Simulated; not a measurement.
# GeC5PNH14, r2SCAN: a self-consistent calculation at fixed positions

Program: an electronic-structure code (development build), plane waves with its own PAW datasets. The system is an isolated atom, molecule or cluster in a periodic box.

## Input

Lengths are in Å, energies in eV and positions fractional. Keys for the starting density, mixing and convergence are left out.

```yaml
crystal:
  lattice:
    - [13.46685, 0.0, 0.0]
    - [0.0, 11.177677, 0.0]
    - [0.0, 0.0, 13.338128]
  atoms:
    - { symbol: Ge, position: [0.328327812, 0.412170253, 0.590505447] }
    - { symbol: C, position: [0.409274862, 0.540717524, 0.535831107] }
    - { symbol: C, position: [0.422346779, 0.55322446, 0.425811196] }
    - { symbol: C, position: [0.504221178, 0.461353173, 0.388712497] }
    - { symbol: C, position: [0.605831047, 0.504468619, 0.432797587] }
    - { symbol: P, position: [0.654168999, 0.621779397, 0.356489543] }
    - { symbol: "N", position: [0.455065414, 0.61990422, 0.597605038] }
    - { symbol: C, position: [0.445838576, 0.614637697, 0.700927497] }
    - { symbol: H, position: [0.389837201, 0.316665381, 0.626960358] }
    - { symbol: H, position: [0.262836775, 0.3645259, 0.503948008] }
    - { symbol: H, position: [0.265907015, 0.453408202, 0.673239811] }
    - { symbol: H, position: [0.354515109, 0.533201539, 0.385559229] }
    - { symbol: H, position: [0.451132785, 0.642186584, 0.411499891] }
    - { symbol: H, position: [0.485252237, 0.375222399, 0.410128042] }
    - { symbol: H, position: [0.504003516, 0.465732911, 0.310091828] }
    - { symbol: H, position: [0.653383772, 0.422635154, 0.418980233] }
    - { symbol: H, position: [0.601361125, 0.521888526, 0.50622693] }
    - { symbol: H, position: [0.737163225, 0.561255866, 0.329249387] }
    - { symbol: H, position: [0.597548239, 0.600667239, 0.265373322] }
    - { symbol: H, position: [0.483579956, 0.683334619, 0.734626678] }
    - { symbol: H, position: [0.478941495, 0.531307892, 0.727953219] }
    - { symbol: H, position: [0.371661247, 0.621158124, 0.723082855] }
kpoints:
  mp_grid: { grid: [1, 1, 1], shift: [0.0, 0.0, 0.0] }
magnetization:
  spin_polarized: false
scf:
  occupations: { method: fermi_dirac }
  lower_state_search: "off"
hamiltonian:
  pseudopotentials: { kind: paw }
  xc: r2scan
basis:
  ecutwfc: 500
```

## Result

- Free energy: -6927.1703 eV per cell, -314.8714 eV per atom (its zero depends on the PAW datasets)
- Energy extrapolated to zero smearing: -6927.1703 eV per cell
- Valence electrons: 58
- k-points at the start of the run: 1
- Spin: not polarised

Electrons near each atom are the smooth valence density's integral over a sphere (radii in Å: Ge 1.40, C 1.06, P 1.39, N 1.02, H 0.66). The spheres may overlap, only waves up to 11 Å⁻¹ are summed, and the values aren't ionic charges.

| Atom | Electrons |
|---|---|
| Ge 1 | 13.83 |
| C 2 | 4.50 |
| C 3 | 4.68 |
| C 4 | 4.65 |
| C 5 | 4.64 |
| P 6 | 5.28 |
| N 7 | 5.38 |
| C 8 | 4.99 |
| H 9 | 0.75 |
| H 10 | 0.69 |
| H 11 | 0.74 |
| H 12 | 0.89 |
| H 13 | 0.89 |
| H 14 | 0.96 |
| H 15 | 0.94 |
| H 16 | 0.84 |
| H 17 | 1.00 |
| H 18 | 0.80 |
| H 19 | 0.73 |
| H 20 | 0.98 |
| H 21 | 0.88 |
| H 22 | 0.94 |

Long-wave Fourier components of the smooth valence density, as its integral over the cell times exp(-iG·r), in electrons:

| h k l | d, Å | Re | Im |
|---|---|---|---|
| 1 0 0 | 13.467 | -40.4 | -13.9 |
| 0 0 1 | 13.338 | -41.2 | 4.80 |
| 0 1 0 | 11.178 | -46.7 | 4.08 |
| 1 0 1 | 9.477 | 43.4 | 8.68 |
| 1 0 -1 | 9.477 | 13.0 | 14.3 |
| 1 1 0 | 8.601 | 25.6 | 5.09 |
| 1 -1 0 | 8.601 | 39.6 | 17.4 |
| 0 1 1 | 8.567 | 35.4 | -2.59 |
| 0 1 -1 | 8.567 | 32.2 | 2.72 |
| 1 1 1 | 7.228 | -27.8 | -5.93 |
| 1 1 -1 | 7.228 | -7.86 | -7.86 |
| 1 -1 1 | 7.228 | -42.4 | -10.8 |
| 1 -1 -1 | 7.228 | -15.2 | -12.6 |
| 2 0 0 | 6.733 | 7.86 | 15.4 |

This state isn't known to be the ground state.
